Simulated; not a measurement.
# W2Cu2B2, r2SCAN with spin-orbit coupling: a self-consistent calculation at fixed positions

Program: an electronic-structure code (development build), plane waves with its own PAW datasets. The cell is a known structure type with other elements put in, at an estimated volume. It was generated, and needn't be a real material.

## Input

Lengths are in Å, energies in eV and positions fractional. Keys for the starting density, mixing and convergence are left out.

```yaml
crystal:
  lattice:
    - [3.121652, 0.0, 0.0]
    - [1.560826, -6.779326, 0.0]
    - [0.0, 0.0, -3.024539]
  atoms:
    - { symbol: W, position: [0.91002, 0.17996, 0.75], spin: 1, spin_axis: [0.0, 0.0, -1.0] }
    - { symbol: W, position: [0.08998, 0.82004, 0.25], spin: 1, spin_axis: [0.0, 0.0, -1.0] }
    - { symbol: Cu, position: [0.30058, 0.39884, 0.25], spin: 1, spin_axis: [0.0, 0.0, -1.0] }
    - { symbol: Cu, position: [0.69942, 0.60116, 0.75], spin: 1, spin_axis: [0.0, 0.0, -1.0] }
    - { symbol: B, position: [0.4645, 0.071, 0.25] }
    - { symbol: B, position: [0.5355, 0.929, 0.75] }
kpoints:
  mp_grid: { grid: [6, 3, 6], shift: [0.0, 0.5, 0.5] }
magnetization:
  noncollinear: true
  spin_orbit: true
scf:
  occupations: { method: fermi_dirac }
hamiltonian:
  pseudopotentials: { kind: paw_fr }
  xc: r2scan
basis:
  ecutwfc: 500
```

## Result

- Free energy: -34318.6144 eV per cell, -5719.7691 eV per atom (its zero depends on the PAW datasets)
- Energy extrapolated to zero smearing: -34318.5663 eV per cell
- Valence electrons: 72
- k-points at the start of the run: 30
- Spin: spinor wavefunctions, with every site's spin moment under 0.01 μB

Electrons near each atom are the smooth valence density's integral over a sphere (radii in Å: W 1.40, Cu 1.40, B 1.15). The spheres may overlap, only waves up to 11 Å⁻¹ are summed, and the values aren't ionic charges.

| Atom | Electrons |
|---|---|
| W 1 | 12.87 |
| W 2 | 12.87 |
| Cu 3 | 19.03 |
| Cu 4 | 19.03 |
| B 5 | 3.53 |
| B 6 | 3.53 |

Long-wave Fourier components of the smooth valence density, as its integral over the cell times exp(-iG·r), in electrons:

| h k l | d, Å | Re | Im |
|---|---|---|---|
| 0 1 0 | 6.779 | -13.8 | 0.00 |
| 0 2 0 | 3.390 | 0.52 | 0.00 |
| 1 0 0 | 3.042 | 0.70 | 0.00 |
| 1 1 0 | 3.042 | 0.70 | 0.00 |
| 0 1 1 | 2.762 | -5.75 | 0.00 |
| 0 1 -1 | 2.762 | 5.75 | 0.00 |
| 1 2 0 | 2.568 | 18.9 | 0.00 |
| 1 -1 0 | 2.568 | 18.9 | 0.00 |
| 0 3 0 | 2.260 | -0.99 | 0.00 |
| 0 2 1 | 2.257 | 30.1 | 0.00 |
| 0 2 -1 | 2.257 | -30.1 | 0.00 |
| 1 0 1 | 2.145 | -27.7 | 0.00 |
| 1 0 -1 | 2.145 | 27.7 | 0.00 |
| 1 1 1 | 2.145 | 27.7 | 0.00 |

This state isn't known to be the ground state.
